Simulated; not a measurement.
# Ce3Mo, r2SCAN: a self-consistent calculation at fixed positions

Program: an electronic-structure code (development build), plane waves with its own PAW datasets. The cell is a known structure type with other elements put in, at an estimated volume. It was generated, and needn't be a real material.

## Input

Lengths are in Å, energies in eV and positions fractional. Keys for the starting density, mixing and convergence are left out.

```yaml
crystal:
  lattice:
    - [4.73935785, 0.0, 0.0]
    - [0.0, 4.73935785, 0.0]
    - [0.0, 0.0, 4.73935785]
  atoms:
    - { symbol: Ce, position: [0.0, 0.5, 0.5] }
    - { symbol: Ce, position: [0.5, 0.0, 0.5] }
    - { symbol: Ce, position: [0.5, 0.5, 0.0] }
    - { symbol: Mo, position: [0.0, 0.0, 0.0] }
kpoints:
  mp_grid: { grid: [4, 4, 4], shift: [0.5, 0.5, 0.5] }
magnetization:
  spin_polarized: false
scf:
  occupations: { method: fermi_dirac }
  lower_state_search: standard
hamiltonian:
  pseudopotentials: { kind: paw }
  xc: r2scan
basis:
  ecutwfc: 500
```

## Result

- Free energy: -24735.1057 eV per cell, -6183.7764 eV per atom (its zero depends on the PAW datasets)
- Energy extrapolated to zero smearing: -24734.9147 eV per cell
- Valence electrons: 50
- k-points at the start of the run: 4
- Spin: not polarised

Electrons near each atom are the smooth valence density's integral over a sphere (radii in Å: Ce 1.40, Mo 1.40). The spheres may overlap, only waves up to 11 Å⁻¹ are summed, and the values aren't ionic charges.

| Atom | Electrons |
|---|---|
| Ce 1 | 9.47 |
| Ce 2 | 9.47 |
| Ce 3 | 9.47 |
| Mo 4 | 12.40 |

Long-wave Fourier components of the smooth valence density, as its integral over the cell times exp(-iG·r), in electrons:

| h k l | d, Å | Re | Im |
|---|---|---|---|
| 0 0 1 | 4.739 | 2.99 | 0.00 |
| 0 1 0 | 4.739 | 2.99 | 0.00 |
| 1 0 0 | 4.739 | 2.99 | 0.00 |
| 0 1 1 | 3.351 | 3.19 | 0.00 |
| 0 1 -1 | 3.351 | 3.19 | 0.00 |
| 1 0 1 | 3.351 | 3.19 | 0.00 |
| 1 0 -1 | 3.351 | 3.19 | 0.00 |
| 1 1 0 | 3.351 | 3.19 | 0.00 |
| 1 -1 0 | 3.351 | 3.19 | 0.00 |
| 1 1 1 | 2.736 | 18.2 | 0.00 |
| 1 1 -1 | 2.736 | 18.2 | 0.00 |
| 1 -1 1 | 2.736 | 18.2 | 0.00 |
| 1 -1 -1 | 2.736 | 18.2 | 0.00 |
| 0 0 2 | 2.370 | 13.7 | 0.00 |

This state isn't known to be the ground state.
